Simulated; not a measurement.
# Dy2Mn2O4, a composed functional +U: a self-consistent calculation at fixed positions

Program: an electronic-structure code (development build), plane waves with its own PAW datasets. The cell is a known structure type with other elements put in, then strained and with its atoms displaced. It was generated, and needn't be a real material.

## Input

Lengths are in Å, energies in eV and positions fractional. Keys for the starting density, mixing and convergence are left out.

```yaml
crystal:
  lattice:
    - [5.106138, 0.033304, -0.023854]
    - [0.041853, 6.432293, -0.019545]
    - [-0.01464, -0.009545, 3.094727]
  atoms:
    - { symbol: Dy, position: [0.236193, 0.111921, 0.270689] }
    - { symbol: Dy, position: [0.76487, 0.892111, 0.766853] }
    - { symbol: Mn, position: [0.270259, 0.633065, 0.244858] }
    - { symbol: Mn, position: [0.768889, 0.35575, 0.775041] }
    - { symbol: O, position: [0.757317, 0.142175, 0.22169] }
    - { symbol: O, position: [0.271084, 0.851398, 0.730226] }
    - { symbol: O, position: [0.725758, 0.60177, 0.262945] }
    - { symbol: O, position: [0.245794, 0.413177, 0.751785] }
kpoints:
  mp_grid: { grid: [4, 3, 6], shift: [0.5, 0.0, 0.5] }
magnetization:
  spin_polarized: false
scf:
  occupations: { method: fermi_dirac }
hamiltonian:
  pseudopotentials: { kind: paw }
  xc: { exchange: { pbe: 0.14, slater: 0.86 }, correlation: vwn5 }
  hubbard:
    projectors: atomic
    sites: [{ species: Dy, l: f, u: 5.31, j: 0.58 }]
basis:
  ecutwfc: 420
```

## Result

- Free energy: -30794.0380 eV per cell, -3849.2548 eV per atom (its zero depends on the PAW datasets)
- Energy extrapolated to zero smearing: -30793.7437 eV per cell
- Valence electrons: 94
- k-points at the start of the run: 36
- Spin: not polarised

Electrons near each atom are the smooth valence density's integral over a sphere (radii in Å: Dy 1.40, Mn 1.40, O 0.95). The spheres may overlap, only waves up to 11 Å⁻¹ are summed, and the values aren't ionic charges.

| Atom | Electrons |
|---|---|
| Dy 1 | 18.19 |
| Dy 2 | 18.23 |
| Mn 3 | 14.48 |
| Mn 4 | 14.43 |
| O 5 | 5.72 |
| O 6 | 5.68 |
| O 7 | 5.54 |
| O 8 | 5.55 |

Eigenvalues of the Hubbard occupation matrices (for one spin):

- Dy 1 4f: 0.01 0.02 0.88 0.99 0.99 0.99 0.99
- Dy 2 4f: 0.01 0.02 0.87 0.99 0.99 0.99 0.99

Long-wave Fourier components of the smooth valence density, as its integral over the cell times exp(-iG·r), in electrons:

| h k l | d, Å | Re | Im |
|---|---|---|---|
| 0 1 0 | 6.432 | 7.22 | -0.38 |
| 1 0 0 | 5.106 | 1.75 | 0.00 |
| 1 1 0 | 4.024 | 3.90 | -2.13 |
| 1 -1 0 | 3.974 | 1.12 | 4.82 |
| 0 2 0 | 3.216 | 2.48 | -0.82 |
| 0 0 1 | 3.095 | 1.61 | -0.02 |
| 0 1 -1 | 2.795 | 1.06 | -0.91 |
| 0 1 1 | 2.782 | -3.04 | 0.07 |
| 1 2 0 | 2.737 | -26.4 | 1.23 |
| 1 -2 0 | 2.705 | 26.6 | -3.58 |
| 1 0 -1 | 2.658 | 26.1 | 2.35 |
| 1 0 1 | 2.635 | -25.4 | 7.16 |
| 2 0 0 | 2.553 | -55.6 | 4.71 |
| 1 1 -1 | 2.466 | 9.76 | 3.73 |

This state isn't known to be the ground state.
